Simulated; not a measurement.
# TlSc2Sn2, PBE: a self-consistent calculation at fixed positions

Program: an electronic-structure code (development build), plane waves with its own PAW datasets. The cell is disordered. It was generated, and needn't be a real material.

## Input

Lengths are in Å, energies in eV and positions fractional. Keys for the starting density, mixing and convergence are left out.

```yaml
crystal:
  lattice:
    - [5.288208, 0.244181, 0.808071]
    - [-0.533489, 4.718771, -0.405369]
    - [-0.528642, 1.001984, 4.427094]
  atoms:
    - { symbol: Tl, position: [0.441175, 0.21204, 0.195017] }
    - { symbol: Sc, position: [0.971127, 0.295325, 0.124989] }
    - { symbol: Sc, position: [0.662903, 0.781291, 0.99726] }
    - { symbol: Sn, position: [0.67561, 0.378569, 0.628276] }
    - { symbol: Sn, position: [0.139246, 0.774386, 0.674985] }
kpoints:
  mp_grid: { grid: [4, 4, 4], shift: [0.0, 0.0, 0.0] }
magnetization:
  spin_polarized: false
scf:
  occupations: { method: fermi_dirac }
  lower_state_search: "off"
hamiltonian:
  pseudopotentials: { kind: paw }
  xc: pbe
basis:
  ecutwfc: 420
```

## Result

- Free energy: -27762.2344 eV per cell, -5552.4469 eV per atom (its zero depends on the PAW datasets)
- Energy extrapolated to zero smearing: -27762.1581 eV per cell
- Valence electrons: 63
- k-points at the start of the run: 36
- Spin: not polarised

Electrons near each atom are the smooth valence density's integral over a sphere (radii in Å: Tl 1.40, Sc 1.40, Sn 1.40). The spheres may overlap, only waves up to 11 Å⁻¹ are summed, and the values aren't ionic charges.

| Atom | Electrons |
|---|---|
| Tl 1 | 11.75 |
| Sc 2 | 9.79 |
| Sc 3 | 9.74 |
| Sn 4 | 12.57 |
| Sn 5 | 12.25 |

Long-wave Fourier components of the smooth valence density, as its integral over the cell times exp(-iG·r), in electrons:

| h k l | d, Å | Re | Im |
|---|---|---|---|
| 1 0 0 | 5.331 | -3.35 | 6.93 |
| 0 1 0 | 4.697 | -4.65 | -6.11 |
| 0 0 1 | 4.513 | 5.19 | 2.52 |
| 1 -1 0 | 3.684 | -5.90 | -13.0 |
| 1 0 1 | 3.541 | -2.72 | 7.91 |
| 0 1 1 | 3.533 | -11.4 | -4.19 |
| 1 1 0 | 3.384 | 4.48 | -1.28 |
| 1 0 -1 | 3.356 | 0.53 | -0.64 |
| 0 1 -1 | 3.033 | 18.0 | 3.33 |
| 1 -1 -1 | 2.975 | -1.56 | 19.2 |
| 1 1 1 | 2.916 | -16.7 | 10.8 |
| 1 -1 1 | 2.746 | 14.4 | 8.24 |
| 2 0 0 | 2.665 | 1.28 | -12.0 |
| 1 1 -1 | 2.538 | -12.9 | -17.4 |

This state isn't known to be the ground state.
